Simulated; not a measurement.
# B4P2Fe10, PBE: a self-consistent calculation at fixed positions

Program: an electronic-structure code (development build), plane waves with its own PAW datasets. The cell is strained, with displaced atoms. It was generated, and needn't be a real material.

## Input

Lengths are in Å, energies in eV and positions fractional. Keys for the starting density, mixing and convergence are left out.

```yaml
crystal:
  lattice:
    - [-0.091277, 5.308323, -0.033694]
    - [5.512017, -0.091277, -0.124016]
    - [2.827237, 2.640275, -5.44023]
  atoms:
    - { symbol: B, position: [0.881777, 0.372757, 0.993272] }
    - { symbol: B, position: [0.376097, 0.074314, 0.997264] }
    - { symbol: B, position: [0.123188, 0.598275, 0.008952] }
    - { symbol: B, position: [0.61163, 0.908918, 0.016438] }
    - { symbol: P, position: [0.257403, 0.239284, 0.473551] }
    - { symbol: P, position: [0.738865, 0.740361, 0.490183] }
    - { symbol: Fe, position: [0.005377, 0.973065, 0.004375] }
    - { symbol: Fe, position: [0.50377, 0.49693, 0.000598] }
    - { symbol: Fe, position: [0.827148, 0.337112, 0.696709] }
    - { symbol: Fe, position: [0.336546, 0.477717, 0.684271] }
    - { symbol: Fe, position: [0.511678, 0.980261, 0.697579] }
    - { symbol: Fe, position: [0.010101, 0.829301, 0.694213] }
    - { symbol: Fe, position: [0.721999, 0.556714, 0.256317] }
    - { symbol: Fe, position: [0.245043, 0.722175, 0.28403] }
    - { symbol: Fe, position: [0.038713, 0.220266, 0.233398] }
    - { symbol: Fe, position: [0.556882, 0.089352, 0.254463] }
kpoints:
  mp_grid: { grid: [4, 4, 4], shift: [0.0, 0.0, 0.5] }
magnetization:
  spin_polarized: false
scf:
  occupations: { method: fermi_dirac }
  lower_state_search: "off"
hamiltonian:
  pseudopotentials: { kind: paw }
  xc: pbe
basis:
  ecutwfc: 420
```

## Result

- Free energy: -46941.2816 eV per cell, -2933.8301 eV per atom (its zero depends on the PAW datasets)
- Energy extrapolated to zero smearing: -46940.8511 eV per cell
- Valence electrons: 182
- k-points at the start of the run: 32
- Spin: not polarised

Electrons near each atom are the smooth valence density's integral over a sphere (radii in Å: B 1.15, P 1.39, Fe 1.40). The spheres may overlap, only waves up to 11 Å⁻¹ are summed, and the values aren't ionic charges.

| Atom | Electrons |
|---|---|
| B 1 | 3.41 |
| B 2 | 3.49 |
| B 3 | 3.33 |
| B 4 | 3.49 |
| P 5 | 5.45 |
| P 6 | 5.46 |
| Fe 7 | 16.59 |
| Fe 8 | 16.42 |
| Fe 9 | 16.17 |
| Fe 10 | 16.19 |
| Fe 11 | 16.05 |
| Fe 12 | 16.14 |
| Fe 13 | 16.50 |
| Fe 14 | 16.48 |
| Fe 15 | 16.58 |
| Fe 16 | 16.73 |

Long-wave Fourier components of the smooth valence density, as its integral over the cell times exp(-iG·r), in electrons:

| h k l | d, Å | Re | Im |
|---|---|---|---|
| 0 0 1 | 5.357 | 8.35 | -4.71 |
| 0 1 1 | 4.988 | -0.47 | -2.05 |
| 0 1 0 | 4.810 | -1.32 | -0.42 |
| 1 0 1 | 4.780 | 3.02 | 3.16 |
| 1 0 0 | 4.729 | -2.69 | 1.51 |
| 1 -1 0 | 3.887 | 0.53 | -3.18 |
| 1 1 1 | 3.757 | -0.49 | -0.54 |
| 1 -1 -1 | 3.179 | 21.5 | -2.45 |
| 1 1 2 | 3.135 | 17.7 | 4.89 |
| 1 -1 1 | 3.114 | 21.5 | -0.76 |
| 0 1 2 | 3.059 | -6.02 | 3.90 |
| 1 1 0 | 3.020 | 23.0 | -0.64 |
| 1 0 2 | 2.981 | 3.92 | -6.42 |
| 1 0 -1 | 2.945 | 1.56 | 1.20 |

This state isn't known to be the ground state.
